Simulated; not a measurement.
# O4K2F2S2, r2SCAN: a self-consistent calculation at fixed positions

Program: an electronic-structure code (development build), plane waves with its own PAW datasets. The cell is strained, with displaced atoms. It was generated, and needn't be a real material.

## Input

Lengths are in Å, energies in eV and positions fractional. Keys for the starting density, mixing and convergence are left out.

```yaml
crystal:
  lattice:
    - [6.942416, -0.033168, 0.077585]
    - [-0.026979, 5.614261, 0.057194]
    - [-1.365076, 0.051568, 4.463718]
  atoms:
    - { symbol: O, position: [0.65641, 0.036323, 0.341475] }
    - { symbol: O, position: [0.313501, 0.591483, 0.68467] }
    - { symbol: O, position: [0.304823, 0.968645, 0.625687] }
    - { symbol: O, position: [0.662038, 0.483258, 0.315596] }
    - { symbol: K, position: [0.284789, 0.270241, 0.184685] }
    - { symbol: K, position: [0.711792, 0.754814, 0.797468] }
    - { symbol: F, position: [0.880552, 0.264452, 0.780282] }
    - { symbol: F, position: [0.12179, 0.754066, 0.166215] }
    - { symbol: S, position: [0.812216, 0.191911, 0.391733] }
    - { symbol: S, position: [0.174428, 0.78251, 0.54133] }
kpoints:
  mp_grid: { grid: [3, 3, 4], shift: [0.5, 0.0, 0.5] }
magnetization:
  spin_polarized: false
scf:
  occupations: { method: fermi_dirac }
  lower_state_search: "off"
hamiltonian:
  pseudopotentials: { kind: paw }
  xc: r2scan
basis:
  ecutwfc: 500
```

## Result

- Free energy: -8789.2616 eV per cell, -878.9262 eV per atom (its zero depends on the PAW datasets)
- Energy extrapolated to zero smearing: -8789.2616 eV per cell
- Valence electrons: 68
- k-points at the start of the run: 18
- Spin: not polarised

Electrons near each atom are the smooth valence density's integral over a sphere (radii in Å: O 0.95, K 1.40, F 0.96, S 1.32). The spheres may overlap, only waves up to 11 Å⁻¹ are summed, and the values aren't ionic charges.

| Atom | Electrons |
|---|---|
| O 1 | 6.08 |
| O 2 | 5.95 |
| O 3 | 6.12 |
| O 4 | 5.51 |
| K 5 | 7.83 |
| K 6 | 7.84 |
| F 7 | 6.71 |
| F 8 | 6.78 |
| S 9 | 7.20 |
| S 10 | 8.73 |

Long-wave Fourier components of the smooth valence density, as its integral over the cell times exp(-iG·r), in electrons:

| h k l | d, Å | Re | Im |
|---|---|---|---|
| 1 0 0 | 6.662 | -0.14 | -0.97 |
| 0 1 0 | 5.613 | 1.76 | 2.64 |
| 0 0 1 | 4.478 | -8.67 | -1.02 |
| 1 0 -1 | 4.322 | 4.93 | -2.06 |
| 1 -1 0 | 4.300 | -6.53 | 0.21 |
| 1 1 0 | 4.285 | 7.90 | -0.39 |
| 0 1 1 | 3.536 | -11.1 | -0.59 |
| 0 1 -1 | 3.466 | 2.84 | -0.19 |
| 1 -1 -1 | 3.462 | 18.3 | 1.84 |
| 1 1 -1 | 3.389 | -18.7 | 1.89 |
| 2 0 0 | 3.331 | -23.6 | -2.70 |
| 1 0 1 | 3.310 | 3.50 | 1.43 |
| 2 0 -1 | 3.127 | 21.7 | 0.89 |
| 2 -1 0 | 2.869 | -15.1 | 0.90 |

This state isn't known to be the ground state.
